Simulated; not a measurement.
# O2FeF6Na, r2SCAN: a self-consistent calculation at fixed positions

Program: an electronic-structure code (development build), plane waves with its own PAW datasets. The cell is a known structure type with other elements put in, at an estimated volume. It was generated, and needn't be a real material.

## Input

Lengths are in Å, energies in eV and positions fractional. Keys for the starting density, mixing and convergence are left out.

```yaml
crystal:
  lattice:
    - [0.0, 3.74021, 3.74021]
    - [3.74021, 0.0, 3.74021]
    - [3.74021, 3.74021, 0.0]
  atoms:
    - { symbol: O, position: [0.25, 0.25, 0.25] }
    - { symbol: O, position: [0.75, 0.75, 0.75] }
    - { symbol: Fe, position: [0.0, 0.0, 0.0] }
    - { symbol: F, position: [0.7769, 0.2231, 0.2231] }
    - { symbol: F, position: [0.2231, 0.7769, 0.2231] }
    - { symbol: F, position: [0.2231, 0.7769, 0.7769] }
    - { symbol: F, position: [0.7769, 0.2231, 0.7769] }
    - { symbol: F, position: [0.2231, 0.2231, 0.7769] }
    - { symbol: F, position: [0.7769, 0.7769, 0.2231] }
    - { symbol: Na, position: [0.5, 0.5, 0.5] }
kpoints:
  mp_grid: { grid: [4, 4, 4], shift: [0.0, 0.0, 0.0] }
magnetization:
  spin_polarized: false
scf:
  occupations: { method: fermi_dirac }
  lower_state_search: "off"
hamiltonian:
  pseudopotentials: { kind: paw }
  xc: r2scan
basis:
  ecutwfc: 500
```

## Result

- Free energy: -11954.2798 eV per cell, -1195.4280 eV per atom (its zero depends on the PAW datasets)
- Energy extrapolated to zero smearing: -11954.0555 eV per cell
- Valence electrons: 79
- k-points at the start of the run: 8
- Spin: not polarised

Electrons near each atom are the smooth valence density's integral over a sphere (radii in Å: O 0.95, Fe 1.40, F 0.96, Na 1.40). The spheres may overlap, only waves up to 11 Å⁻¹ are summed, and the values aren't ionic charges.

| Atom | Electrons |
|---|---|
| O 1 | 5.08 |
| O 2 | 5.08 |
| Fe 3 | 20.63 |
| F 4 | 6.75 |
| F 5 | 6.75 |
| F 6 | 6.75 |
| F 7 | 6.75 |
| F 8 | 6.75 |
| F 9 | 6.75 |
| Na 10 | 8.93 |

Long-wave Fourier components of the smooth valence density, as its integral over the cell times exp(-iG·r), in electrons:

| h k l | d, Å | Re | Im |
|---|---|---|---|
| 0 0 1 | 4.319 | 11.7 | 0.00 |
| 0 1 0 | 4.319 | 11.7 | 0.00 |
| 1 0 0 | 4.319 | 11.7 | 0.00 |
| 1 1 1 | 4.319 | 11.7 | 0.00 |
| 0 1 1 | 3.740 | 22.4 | 0.00 |
| 1 0 1 | 3.740 | 22.4 | 0.00 |
| 1 1 0 | 3.740 | 22.4 | 0.00 |
| 0 1 -1 | 2.645 | 15.3 | 0.00 |
| 1 0 -1 | 2.645 | 15.3 | 0.00 |
| 1 1 2 | 2.645 | 15.3 | 0.00 |
| 1 2 1 | 2.645 | 15.3 | 0.00 |
| 1 -1 0 | 2.645 | 15.3 | 0.00 |
| 2 1 1 | 2.645 | 15.3 | 0.00 |
| 0 1 2 | 2.255 | 2.07 | 0.00 |

This state isn't known to be the ground state.
